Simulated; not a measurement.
# Mo4B2, PBE: a self-consistent calculation at fixed positions

Program: an electronic-structure code (development build), plane waves with its own PAW datasets. The cell is strained, with displaced atoms. It was generated, and needn't be a real material.

## Input

Lengths are in Å, energies in eV and positions fractional. Keys for the starting density, mixing and convergence are left out.

```yaml
crystal:
  lattice:
    - [-2.75865, 2.907893, 2.420932]
    - [2.815053, -2.799406, 2.359969]
    - [2.752467, 2.793224, -2.293948]
  atoms:
    - { symbol: Mo, position: [0.649683, 0.136391, 0.825071], spin: 2, spin_axis: [0.65108, 0.68974, -0.31678] }
    - { symbol: Mo, position: [0.219868, 0.389675, 0.539936], spin: 2, spin_axis: [-0.22507, 0.84559, -0.48406] }
    - { symbol: Mo, position: [0.253356, 0.776492, 0.11774], spin: 2, spin_axis: [0.33471, 0.75205, 0.56779] }
    - { symbol: Mo, position: [0.920013, 0.713055, 0.552148], spin: 2, spin_axis: [0.78841, -0.3644, 0.4956] }
    - { symbol: B, position: [0.250105, 0.246854, 0.020932] }
    - { symbol: B, position: [0.719648, 0.745805, 0.970725] }
kpoints:
  mp_grid: { grid: [5, 5, 5], shift: [0.5, 0.0, 0.0] }
magnetization:
  noncollinear: true
  spin_orbit: false
scf:
  occupations: { method: gaussian, width: 0.1598 }
hamiltonian:
  pseudopotentials: { kind: paw }
  xc: pbe
basis:
  ecutwfc: 420
```

## Result

- Free energy: -20135.5584 eV per cell, -3355.9264 eV per atom (its zero depends on the PAW datasets)
- Energy extrapolated to zero smearing: -20135.5303 eV per cell
- Valence electrons: 62
- k-points at the start of the run: 125
- Spin: spinor wavefunctions, with every site's spin moment under 0.01 μB

Electrons near each atom are the smooth valence density's integral over a sphere (radii in Å: Mo 1.40, B 1.15). The spheres may overlap, only waves up to 11 Å⁻¹ are summed, and the values aren't ionic charges.

| Atom | Electrons |
|---|---|
| Mo 1 | 12.93 |
| Mo 2 | 13.06 |
| Mo 3 | 13.07 |
| Mo 4 | 13.05 |
| B 5 | 2.96 |
| B 6 | 3.05 |

Long-wave Fourier components of the smooth valence density, as the integral over the cell of the density times exp(-iG·r), in electrons:

| h k l | d, Å | Re | Im |
|---|---|---|---|
| 1 -1 0 | 3.987 | -8.36 | -1.20 |
| 0 0 1 | 3.975 | -3.28 | 7.90 |
| 1 0 0 | 3.744 | 3.95 | -6.62 |
| 0 1 0 | 3.668 | -1.68 | 5.28 |
| 1 0 -1 | 3.583 | 0.31 | 2.82 |
| 0 1 -1 | 3.582 | 2.41 | -1.11 |
| 1 -1 1 | 2.848 | -12.0 | 0.13 |
| 1 -1 -1 | 2.783 | -10.6 | 0.14 |
| 1 1 -1 | 2.388 | 19.0 | -1.02 |
| 1 0 1 | 2.286 | -14.5 | -0.32 |
| 2 -1 0 | 2.269 | 10.6 | -4.84 |
| 0 1 1 | 2.252 | 13.2 | 1.50 |
| 1 -2 0 | 2.219 | -15.1 | -0.80 |
| 2 -1 -1 | 2.216 | -16.4 | 1.61 |

This state isn't known to be the ground state.
